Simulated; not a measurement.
# CoO3La, PBE: a self-consistent calculation at fixed positions

Program: an electronic-structure code (development build), plane waves with its own PAW datasets. The cell is a known structure type with other elements put in, at an estimated volume. It was generated, and needn't be a real material.

## Input

Lengths are in Å, energies in eV and positions fractional. Keys for the starting density, mixing and convergence are left out.

```yaml
crystal:
  lattice:
    - [3.98154221, 0.0, 0.0]
    - [0.0, 3.98154221, 0.0]
    - [0.0, 0.0, 3.98154221]
  atoms:
    - { symbol: Co, position: [0.0, 0.0, 0.0], spin: 3.0 }
    - { symbol: O, position: [0.5, 0.0, 0.0] }
    - { symbol: O, position: [0.0, 0.5, 0.0] }
    - { symbol: O, position: [0.0, 0.0, 0.5] }
    - { symbol: La, position: [0.5, 0.5, 0.5] }
kpoints:
  mp_grid: { grid: [5, 5, 5], shift: [0.0, 0.0, 0.0] }
magnetization:
  spin_polarized: true
scf:
  occupations: { method: fermi_dirac }
hamiltonian:
  pseudopotentials: { kind: paw }
  xc: pbe
basis:
  ecutwfc: 420
```

## Result

- Free energy: -13081.7260 eV per cell, -2616.3452 eV per atom (its zero depends on the PAW datasets)
- Energy extrapolated to zero smearing: -13081.6469 eV per cell
- Valence electrons: 46
- k-points at the start of the run: 10
- Spin: collinear
- Total spin moment of the cell: about 2.1 μB

Electrons near each atom are the smooth valence density's integral over a sphere (radii in Å: Co 1.39, O 0.95, La 1.40). The spheres may overlap, only waves up to 11 Å⁻¹ are summed, and the values aren't ionic charges. The spin moments are the program's own, from other spheres that don't overlap.

| Atom | Electrons | Spin moment, μB |
|---|---|---|
| Co 1 | 17.08 | 1.76 |
| O 2 | 5.63 | 0.06 |
| O 3 | 5.63 | 0.06 |
| O 4 | 5.63 | 0.06 |
| La 5 | 8.02 | 0.00 |

Long-wave Fourier components of the smooth valence density, as its integral over the cell times exp(-iG·r), in electrons:

| h k l | d, Å | Re | Im |
|---|---|---|---|
| 0 0 1 | 3.982 | 13.2 | 0.00 |
| 0 1 0 | 3.982 | 13.2 | 0.00 |
| 1 0 0 | 3.982 | 13.2 | 0.00 |
| 0 1 1 | 2.815 | 11.3 | 0.00 |
| 0 1 -1 | 2.815 | 11.3 | 0.00 |
| 1 0 1 | 2.815 | 11.3 | 0.00 |
| 1 0 -1 | 2.815 | 11.3 | 0.00 |
| 1 1 0 | 2.815 | 11.3 | 0.00 |
| 1 -1 0 | 2.815 | 11.3 | 0.00 |
| 1 1 1 | 2.299 | -2.38 | 0.00 |
| 1 1 -1 | 2.299 | -2.38 | 0.00 |
| 1 -1 1 | 2.299 | -2.38 | 0.00 |
| 1 -1 -1 | 2.299 | -2.38 | 0.00 |
| 0 0 2 | 1.991 | 19.8 | 0.00 |

This state isn't known to be the ground state.
